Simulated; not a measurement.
# Br2O2Sc2, PBE with spin-orbit coupling: a self-consistent calculation at fixed positions

Program: an electronic-structure code (development build), plane waves with its own PAW datasets. The cell is strained, with displaced atoms. It was generated, and needn't be a real material.

## Input

Lengths are in Å, energies in eV and positions fractional. Keys for the starting density, mixing and convergence are left out.

```yaml
crystal:
  lattice:
    - [3.606357, -0.049021, 0.019158]
    - [-0.054597, 4.104314, -0.039115]
    - [0.046944, -0.086059, 8.74597]
  atoms:
    - { symbol: Br, position: [0.261143, 0.238471, 0.158147] }
    - { symbol: Br, position: [0.759826, 0.779293, 0.831171] }
    - { symbol: O, position: [0.739654, 0.740496, 0.473454] }
    - { symbol: O, position: [0.23647, 0.250801, 0.529304] }
    - { symbol: Sc, position: [0.75548, 0.264015, 0.405365] }
    - { symbol: Sc, position: [0.198353, 0.737636, 0.59709] }
kpoints:
  mp_grid: { grid: [5, 5, 2], shift: [0.5, 0.5, 0.5] }
magnetization:
  noncollinear: true
  spin_orbit: true
scf:
  occupations: { method: fermi_dirac }
hamiltonian:
  pseudopotentials: { kind: paw_fr }
  xc: pbe
basis:
  ecutwfc: 420
```

## Result

- Free energy: -10985.0445 eV per cell, -1830.8407 eV per atom (its zero depends on the PAW datasets)
- Energy extrapolated to zero smearing: -10985.0445 eV per cell
- Valence electrons: 48
- k-points at the start of the run: 25
- Spin: spinor wavefunctions, with every site's spin moment under 0.01 μB

Electrons near each atom are the smooth valence density's integral over a sphere (radii in Å: Br 1.40, O 0.95, Sc 1.40). The spheres may overlap, only waves up to 11 Å⁻¹ are summed, and the values aren't ionic charges.

| Atom | Electrons |
|---|---|
| Br 1 | 6.06 |
| Br 2 | 6.10 |
| O 3 | 5.76 |
| O 4 | 5.74 |
| Sc 5 | 9.81 |
| Sc 6 | 9.89 |

Long-wave Fourier components of the smooth valence density, as the integral over the cell of the density times exp(-iG·r), in electrons:

| h k l | d, Å | Re | Im |
|---|---|---|---|
| 0 0 1 | 8.744 | -21.4 | 0.44 |
| 0 0 2 | 4.372 | 11.3 | -0.60 |
| 0 1 0 | 4.103 | -0.53 | -0.05 |
| 0 1 -1 | 3.742 | 15.1 | -0.69 |
| 0 1 1 | 3.687 | -11.3 | 0.27 |
| 1 0 0 | 3.605 | 2.64 | 0.37 |
| 1 0 1 | 3.345 | 1.09 | 1.09 |
| 1 0 -1 | 3.321 | -5.32 | -2.20 |
| 0 1 -2 | 3.021 | -4.78 | -0.56 |
| 0 1 2 | 2.964 | 2.69 | -0.34 |
| 0 0 3 | 2.915 | -10.4 | -0.41 |
| 1 0 2 | 2.796 | -17.2 | -1.49 |
| 1 0 -2 | 2.768 | 18.6 | 1.55 |
| 1 -1 0 | 2.745 | 1.84 | -1.41 |

This state isn't known to be the ground state.
